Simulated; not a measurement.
# Nb2Rh6, r2SCAN: a self-consistent calculation at fixed positions

Program: an electronic-structure code (development build), plane waves with its own PAW datasets. The cell is a known structure type with other elements put in, at an estimated volume. It was generated, and needn't be a real material.

## Input

Lengths are in Å, energies in eV and positions fractional. Keys for the starting density, mixing and convergence are left out.

```yaml
crystal:
  lattice:
    - [5.26233189, 0.0, 0.0]
    - [0.0, 4.23052097, 0.0]
    - [0.0, 0.0, 4.45183455]
  atoms:
    - { symbol: Nb, position: [0.0, 0.0, 0.33] }
    - { symbol: Nb, position: [0.5, 0.5, 0.67] }
    - { symbol: Rh, position: [0.25, 0.0, 0.833] }
    - { symbol: Rh, position: [0.75, 0.0, 0.833] }
    - { symbol: Rh, position: [0.75, 0.5, 0.167] }
    - { symbol: Rh, position: [0.25, 0.5, 0.167] }
    - { symbol: Rh, position: [0.0, 0.5, 0.67] }
    - { symbol: Rh, position: [0.5, 0.0, 0.33] }
kpoints:
  mp_grid: { grid: [4, 4, 4], shift: [0.5, 0.5, 0.5] }
magnetization:
  spin_polarized: false
scf:
  occupations: { method: methfessel_paxton, width: 0.029 }
  lower_state_search: "off"
hamiltonian:
  pseudopotentials: { kind: paw }
  xc: r2scan
basis:
  ecutwfc: 500
```

## Result

- Free energy: -47620.0231 eV per cell, -5952.5029 eV per atom (its zero depends on the PAW datasets)
- Energy extrapolated to zero smearing: -47620.0232 eV per cell
- Valence electrons: 128
- k-points at the start of the run: 8
- Spin: not polarised

Electrons near each atom are the smooth valence density's integral over a sphere (radii in Å: Nb 1.40, Rh 1.40). The spheres may overlap, only waves up to 11 Å⁻¹ are summed, and the values aren't ionic charges.

| Atom | Electrons |
|---|---|
| Nb 1 | 12.03 |
| Nb 2 | 12.03 |
| Rh 3 | 17.03 |
| Rh 4 | 17.03 |
| Rh 5 | 17.03 |
| Rh 6 | 17.03 |
| Rh 7 | 17.00 |
| Rh 8 | 17.00 |

Long-wave Fourier components of the smooth valence density, as the integral over the cell of the density times exp(-iG·r), in electrons:

| h k l | d, Å | Re | Im |
|---|---|---|---|
| 0 0 1 | 4.452 | 4.91 | 0.00 |
| 1 0 1 | 3.399 | 0.00 | 7.07 |
| 1 0 -1 | 3.399 | 0.00 | -7.07 |
| 1 1 0 | 3.297 | -8.03 | 0.00 |
| 1 -1 0 | 3.297 | -8.03 | 0.00 |
| 0 1 1 | 3.067 | 0.00 | 6.56 |
| 0 1 -1 | 3.067 | 0.00 | -6.56 |
| 1 1 1 | 2.650 | 3.63 | 0.00 |
| 1 1 -1 | 2.650 | 3.63 | 0.00 |
| 1 -1 1 | 2.650 | 3.63 | 0.00 |
| 1 -1 -1 | 2.650 | 3.63 | 0.00 |
| 2 0 0 | 2.631 | -7.36 | 0.00 |
| 2 0 1 | 2.265 | -28.0 | 0.00 |
| 2 0 -1 | 2.265 | -28.0 | 0.00 |

This state isn't known to be the ground state.
